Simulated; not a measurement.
# Sr2Br2Bi2S4, r2SCAN: a self-consistent calculation at fixed positions

Program: an electronic-structure code (development build), plane waves with its own PAW datasets. The cell is a known structure type with other elements put in, at an estimated volume. It was generated, and needn't be a real material.

## Input

Lengths are in Å, energies in eV and positions fractional. Keys for the starting density, mixing and convergence are left out.

```yaml
crystal:
  lattice:
    - [4.311957, 0.0, 0.0]
    - [0.0, 4.311957, 0.0]
    - [0.0, 0.0, 14.602934]
  atoms:
    - { symbol: Sr, position: [0.25, 0.25, 0.1025] }
    - { symbol: Sr, position: [0.75, 0.75, 0.8975] }
    - { symbol: Br, position: [0.75, 0.25, 0.0] }
    - { symbol: Br, position: [0.25, 0.75, 0.0] }
    - { symbol: Bi, position: [0.25, 0.25, 0.6286] }
    - { symbol: Bi, position: [0.75, 0.75, 0.3714] }
    - { symbol: S, position: [0.25, 0.25, 0.379] }
    - { symbol: S, position: [0.75, 0.75, 0.621] }
    - { symbol: S, position: [0.25, 0.25, 0.811] }
    - { symbol: S, position: [0.75, 0.75, 0.189] }
kpoints:
  mp_grid: { grid: [4, 4, 2], shift: [0.0, 0.0, 0.0] }
magnetization:
  spin_polarized: false
scf:
  occupations: { method: fermi_dirac }
  lower_state_search: "off"
hamiltonian:
  pseudopotentials: { kind: paw }
  xc: r2scan
basis:
  ecutwfc: 500
```

## Result

- Free energy: -41149.2807 eV per cell, -4114.9281 eV per atom (its zero depends on the PAW datasets)
- Energy extrapolated to zero smearing: -41149.2768 eV per cell
- Valence electrons: 88
- k-points at the start of the run: 12
- Spin: not polarised

Electrons near each atom are the smooth valence density's integral over a sphere (radii in Å: Sr 1.40, Br 1.40, Bi 1.40, S 1.32). The spheres may overlap, only waves up to 11 Å⁻¹ are summed, and the values aren't ionic charges.

| Atom | Electrons |
|---|---|
| Sr 1 | 8.30 |
| Sr 2 | 8.30 |
| Br 3 | 6.56 |
| Br 4 | 6.56 |
| Bi 5 | 12.49 |
| Bi 6 | 12.49 |
| S 7 | 5.13 |
| S 8 | 5.13 |
| S 9 | 5.24 |
| S 10 | 5.24 |

Long-wave Fourier components of the smooth valence density, as its integral over the cell times exp(-iG·r), in electrons:

| h k l | d, Å | Re | Im |
|---|---|---|---|
| 0 0 1 | 14.603 | 4.74 | 0.00 |
| 0 0 2 | 7.301 | 8.42 | 0.00 |
| 0 0 3 | 4.868 | 19.4 | 0.00 |
| 0 1 1 | 4.135 | 9.11 | 0.00 |
| 0 1 -1 | 4.135 | -9.11 | 0.00 |
| 1 0 1 | 4.135 | 9.11 | 0.00 |
| 1 0 -1 | 4.135 | -9.11 | 0.00 |
| 0 1 2 | 3.713 | -17.8 | 0.00 |
| 0 1 -2 | 3.713 | 17.8 | 0.00 |
| 1 0 2 | 3.713 | -17.8 | 0.00 |
| 1 0 -2 | 3.713 | 17.8 | 0.00 |
| 0 0 4 | 3.651 | -26.6 | 0.00 |
| 0 1 3 | 3.228 | -5.44 | 0.00 |
| 0 1 -3 | 3.228 | 5.44 | 0.00 |

This state isn't known to be the ground state.
